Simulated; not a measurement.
# Ce2Te2, PBE +U: a self-consistent calculation at fixed positions

Program: an electronic-structure code (development build), plane waves with its own PAW datasets. The cell matches entry 9008617 of the Crystallography Open Database, at 0.996 times its volume per atom.

## Input

Lengths are in Å, energies in eV and positions fractional. Keys for the starting density, mixing and convergence are left out.

```yaml
crystal:
  lattice:
    - [3.16826091, 6.33652183, 3.16826091]
    - [3.16826091, 0.0, 3.16826091]
    - [-3.16826091, 0.0, 3.16826091]
  atoms:
    - { symbol: Ce, position: [0.0, 0.0, 0.0], spin: 1.0 }
    - { symbol: Ce, position: [0.5, 0.0, 0.5], spin: -1.0 }
    - { symbol: Te, position: [0.0, 0.5, 0.5] }
    - { symbol: Te, position: [0.5, 0.5, 0.0] }
kpoints:
  mp_grid: { grid: [3, 5, 4], shift: [0.0, 0.0, 0.5] }
magnetization:
  spin_polarized: true
scf:
  occupations: { method: gaussian, width: 0.0672 }
hamiltonian:
  pseudopotentials: { kind: paw }
  xc: pbe
  hubbard:
    projectors: all-electron-ortho-atomic
    sites: [{ species: Ce, l: f, u_eff: 5.2 }]
basis:
  ecutwfc: 420
```

## Result

- Free energy: -27115.4996 eV per cell, -6778.8749 eV per atom (its zero depends on the PAW datasets)
- Energy extrapolated to zero smearing: -27115.4976 eV per cell
- Valence electrons: 56
- k-points at the start of the run: 30 (the crystal's symmetry wasn't imposed)
- Spin: collinear
- Total spin moment of the cell: about 0.0 μB

Electrons near each atom are the smooth valence density's integral over a sphere (radii in Å: Ce 1.40, Te 1.40). The spheres may overlap, only waves up to 11 Å⁻¹ are summed, and the values aren't ionic charges. The spin moments are the program's own, from other spheres that don't overlap.

| Atom | Electrons | Spin moment, μB |
|---|---|---|
| Ce 1 | 9.32 | 1.02 |
| Ce 2 | 9.32 | -1.02 |
| Te 3 | 14.28 | 0.00 |
| Te 4 | 14.28 | 0.00 |

Long-wave Fourier components of the smooth valence density, as its integral over the cell times exp(-iG·r), in electrons:

| h k l | d, Å | Re | Im |
|---|---|---|---|
| 0 1 0 | 3.658 | -9.87 | 0.00 |
| 1 0 1 | 3.658 | -9.86 | 0.00 |
| 1 0 -1 | 3.658 | -9.86 | 0.00 |
| 2 1 0 | 3.658 | -9.86 | 0.00 |
| 2 0 0 | 3.168 | 29.6 | 0.00 |
| 1 1 1 | 3.168 | 29.6 | 0.00 |
| 1 1 -1 | 3.168 | 29.6 | 0.00 |
| 1 -1 1 | 2.240 | 18.6 | 0.00 |
| 1 -1 -1 | 2.240 | 18.6 | 0.00 |
| 3 1 1 | 2.240 | 18.6 | 0.00 |
| 3 1 -1 | 2.240 | 18.6 | 0.00 |
| 0 0 2 | 2.240 | 18.5 | 0.00 |
| 2 2 0 | 2.240 | 18.5 | 0.00 |
| 2 -1 0 | 1.911 | -8.65 | 0.00 |

This state isn't known to be the ground state. An open f shell has many self-consistent states, and a run often ends in a higher one.
